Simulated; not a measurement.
# TlCsS2, a composed functional: a self-consistent calculation at fixed positions

Program: an electronic-structure code (development build), plane waves with its own PAW datasets. The cell is a known structure type with other elements put in, at an estimated volume. It was generated, and needn't be a real material.

## Input

Lengths are in Å, energies in eV and positions fractional. Keys for the starting density, mixing and convergence are left out.

```yaml
crystal:
  lattice:
    - [2.1611, 3.743129, 0.0]
    - [-2.1611, 3.743129, 0.0]
    - [0.0, -2.495419, 7.678109]
  atoms:
    - { symbol: Tl, position: [0.5, 0.5, 0.5] }
    - { symbol: Cs, position: [0.0, 0.0, 0.0] }
    - { symbol: S, position: [0.2624, 0.2624, 0.7872] }
    - { symbol: S, position: [0.7376, 0.7376, 0.2128] }
kpoints:
  mp_grid: { grid: [5, 5, 3], shift: [0.0, 0.0, 0.0] }
magnetization:
  spin_polarized: false
scf:
  occupations: { method: fermi_dirac }
  lower_state_search: "off"
hamiltonian:
  pseudopotentials: { kind: paw }
  xc:
    exchange: { pbe: { weight: 1.0, kappa: 0.791, mu: 0.2621 } }
    correlation: pbe
basis:
  ecutwfc: 420
```

## Result

- Free energy: -19043.2321 eV per cell, -4760.8080 eV per atom (its zero depends on the PAW datasets)
- Energy extrapolated to zero smearing: -19043.1334 eV per cell
- Valence electrons: 34
- k-points at the start of the run: 24
- Spin: not polarised

Electrons near each atom are the smooth valence density's integral over a sphere (radii in Å: Tl 1.40, Cs 1.40, S 1.32). The spheres may overlap, only waves up to 11 Å⁻¹ are summed, and the values aren't ionic charges.

| Atom | Electrons |
|---|---|
| Tl 1 | 11.06 |
| Cs 2 | 6.77 |
| S 3 | 5.11 |
| S 4 | 5.11 |

Long-wave Fourier components of the smooth valence density, as its integral over the cell times exp(-iG·r), in electrons:

| h k l | d, Å | Re | Im |
|---|---|---|---|
| 0 0 1 | 7.678 | -1.63 | 0.00 |
| 0 0 2 | 3.839 | 6.38 | 0.00 |
| 0 1 0 | 3.695 | -4.63 | 0.00 |
| 1 0 0 | 3.695 | -4.63 | 0.00 |
| 1 1 -1 | 3.695 | -4.62 | 0.00 |
| 0 1 -1 | 3.560 | 5.41 | 0.00 |
| 1 0 -1 | 3.560 | 5.41 | 0.00 |
| 1 1 0 | 3.560 | 5.41 | 0.00 |
| 1 1 -2 | 3.138 | 15.9 | 0.00 |
| 0 1 1 | 3.138 | 15.9 | 0.00 |
| 1 0 1 | 3.138 | 15.9 | 0.00 |
| 0 1 -2 | 2.905 | -5.75 | 0.00 |
| 1 0 -2 | 2.905 | -5.75 | 0.00 |
| 1 1 1 | 2.905 | -5.75 | 0.00 |

This state isn't known to be the ground state.
